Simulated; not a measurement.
# H4O4Pb4Br4, a composed functional: a self-consistent calculation at fixed positions

Program: an electronic-structure code (development build), plane waves with its own PAW datasets. The cell matches entry 1521754 of the Crystallography Open Database, at 1.032 times its volume per atom.

## Input

Lengths are in Å, energies in eV and positions fractional. Keys for the starting density, mixing and convergence are left out.

```yaml
crystal:
  lattice:
    - [7.469574, 0.0, 0.0]
    - [0.0, 4.131739, 0.0]
    - [0.0, 0.0, 10.128118]
  atoms:
    - { symbol: H, position: [0.2985, 0.25, 0.3863] }
    - { symbol: H, position: [0.2015, 0.75, 0.8863] }
    - { symbol: H, position: [0.7985, 0.25, 0.1137] }
    - { symbol: H, position: [0.7015, 0.75, 0.6137] }
    - { symbol: O, position: [0.379, 0.25, 0.4617] }
    - { symbol: O, position: [0.121, 0.75, 0.9617] }
    - { symbol: O, position: [0.879, 0.25, 0.0383] }
    - { symbol: O, position: [0.621, 0.75, 0.5383] }
    - { symbol: Pb, position: [0.1941, 0.25, 0.0832] }
    - { symbol: Pb, position: [0.3059, 0.75, 0.5832] }
    - { symbol: Pb, position: [0.6941, 0.25, 0.4168] }
    - { symbol: Pb, position: [0.8059, 0.75, 0.9168] }
    - { symbol: Br, position: [0.0536, 0.75, 0.32] }
    - { symbol: Br, position: [0.4464, 0.25, 0.82] }
    - { symbol: Br, position: [0.5536, 0.75, 0.18] }
    - { symbol: Br, position: [0.9464, 0.25, 0.68] }
kpoints:
  mp_grid: { grid: [3, 4, 2], shift: [0.5, 0.0, 0.0] }
magnetization:
  spin_polarized: false
scf:
  occupations: { method: fermi_dirac }
  lower_state_search: "off"
hamiltonian:
  pseudopotentials: { kind: paw }
  xc: { exchange: { rpw86: 0.83, rpbe: 0.17 }, correlation: lda }
basis:
  ecutwfc: 420
```

## Result

- Free energy: -62110.5744 eV per cell, -3881.9109 eV per atom (its zero depends on the PAW datasets)
- Energy extrapolated to zero smearing: -62110.5744 eV per cell
- Valence electrons: 112
- k-points at the start of the run: 12
- Spin: not polarised

Electrons near each atom are the smooth valence density's integral over a sphere (radii in Å: H 0.66, O 0.95, Pb 1.40, Br 1.40). The spheres may overlap, only waves up to 11 Å⁻¹ are summed, and the values aren't ionic charges.

| Atom | Electrons |
|---|---|
| H 1 | 1.05 |
| H 2 | 1.05 |
| H 3 | 1.05 |
| H 4 | 1.05 |
| O 5 | 5.85 |
| O 6 | 5.85 |
| O 7 | 5.85 |
| O 8 | 5.85 |
| Pb 9 | 11.80 |
| Pb 10 | 11.80 |
| Pb 11 | 11.80 |
| Pb 12 | 11.80 |
| Br 13 | 6.09 |
| Br 14 | 6.09 |
| Br 15 | 6.09 |
| Br 16 | 6.09 |

Long-wave Fourier components of the smooth valence density, as its integral over the cell times exp(-iG·r), in electrons:

| h k l | d, Å | Re | Im |
|---|---|---|---|
| 1 0 1 | 6.011 | 21.1 | 0.00 |
| 1 0 -1 | 6.011 | 21.1 | 0.00 |
| 0 0 2 | 5.064 | 28.1 | 0.00 |
| 1 0 2 | 4.192 | -17.7 | 0.00 |
| 1 0 -2 | 4.192 | 17.7 | 0.00 |
| 0 1 1 | 3.826 | -9.74 | 0.00 |
| 0 1 -1 | 3.826 | 9.74 | 0.00 |
| 2 0 0 | 3.735 | -15.9 | 0.00 |
| 2 0 1 | 3.504 | -13.8 | 0.00 |
| 2 0 -1 | 3.504 | 13.8 | 0.00 |
| 1 1 1 | 3.405 | -14.5 | 0.00 |
| 1 1 -1 | 3.405 | -14.5 | 0.00 |
| 1 -1 1 | 3.405 | 14.5 | 0.00 |
| 1 -1 -1 | 3.405 | 14.5 | 0.00 |

This state isn't known to be the ground state.
